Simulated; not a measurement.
# O4Hf2, a composed functional: a self-consistent calculation at fixed positions

Program: an electronic-structure code (development build), plane waves with its own PAW datasets. The cell is a known structure type with other elements put in, at an estimated volume. It was generated, and needn't be a real material.

## Input

Lengths are in Å, energies in eV and positions fractional. Keys for the starting density, mixing and convergence are left out.

```yaml
crystal:
  lattice:
    - [5.111985, 0.0, 0.0]
    - [0.0, 5.111985, 0.0]
    - [0.0, 0.0, 2.967236]
  atoms:
    - { symbol: O, position: [0.3018, 0.3018, 0.0] }
    - { symbol: O, position: [0.1982, 0.8018, 0.5] }
    - { symbol: O, position: [0.6982, 0.6982, 0.0] }
    - { symbol: O, position: [0.8018, 0.1982, 0.5] }
    - { symbol: Hf, position: [0.0, 0.0, 0.0] }
    - { symbol: Hf, position: [0.5, 0.5, 0.5] }
kpoints:
  mp_grid: { grid: [2, 2, 4], shift: [0, 0, 0] }
magnetization:
  spin_polarized: false
scf:
  occupations: { method: methfessel_paxton, width: 0.1322 }
hamiltonian:
  pseudopotentials: { kind: paw }
  xc:
    exchange: hjs_pbesol
    correlation: pbesol
    exx: { coeff: 0.223, omega: 0.218 }
basis:
  ecutwfc: 420
```

## Result

The hybrid ran on the mesh above. Its free energy and density were then corrected to a 4×4×6 mesh, by adding the change that a PBEsol run showed between the two meshes.

- Free energy: -33513.8160 eV per cell, -5585.6360 eV per atom (its zero depends on the PAW datasets)
- Valence electrons: 76
- k-points at the start of the run: 9
- Spin: not polarised

Electrons near each atom are the smooth valence density's integral over a sphere (radii in Å: O 0.95, Hf 1.40). The spheres may overlap, only waves up to 11 Å⁻¹ are summed, and the values aren't ionic charges.

| Atom | Electrons |
|---|---|
| O 1 | 5.81 |
| O 2 | 5.81 |
| O 3 | 5.81 |
| O 4 | 5.81 |
| Hf 5 | 24.32 |
| Hf 6 | 24.32 |

Long-wave Fourier components of the smooth valence density, as its integral over the cell times exp(-iG·r), in electrons:

| h k l | d, Å | Re | Im |
|---|---|---|---|
| 1 1 0 | 3.615 | 40.3 | 0.00 |
| 1 -1 0 | 3.615 | 40.3 | 0.00 |
| 0 1 1 | 2.566 | 25.7 | 0.00 |
| 0 1 -1 | 2.566 | 25.7 | 0.00 |
| 1 0 1 | 2.566 | 25.7 | 0.00 |
| 1 0 -1 | 2.566 | 25.7 | 0.00 |
| 0 2 0 | 2.556 | 18.2 | 0.00 |
| 2 0 0 | 2.556 | 18.2 | 0.00 |
| 1 1 1 | 2.293 | -13.0 | 0.00 |
| 1 1 -1 | 2.293 | -13.0 | 0.00 |
| 1 -1 1 | 2.293 | 13.0 | 0.00 |
| 1 -1 -1 | 2.293 | 13.0 | 0.00 |
| 1 2 0 | 2.286 | 8.41 | 0.00 |
| 1 -2 0 | 2.286 | -8.41 | 0.00 |

This state isn't known to be the ground state.
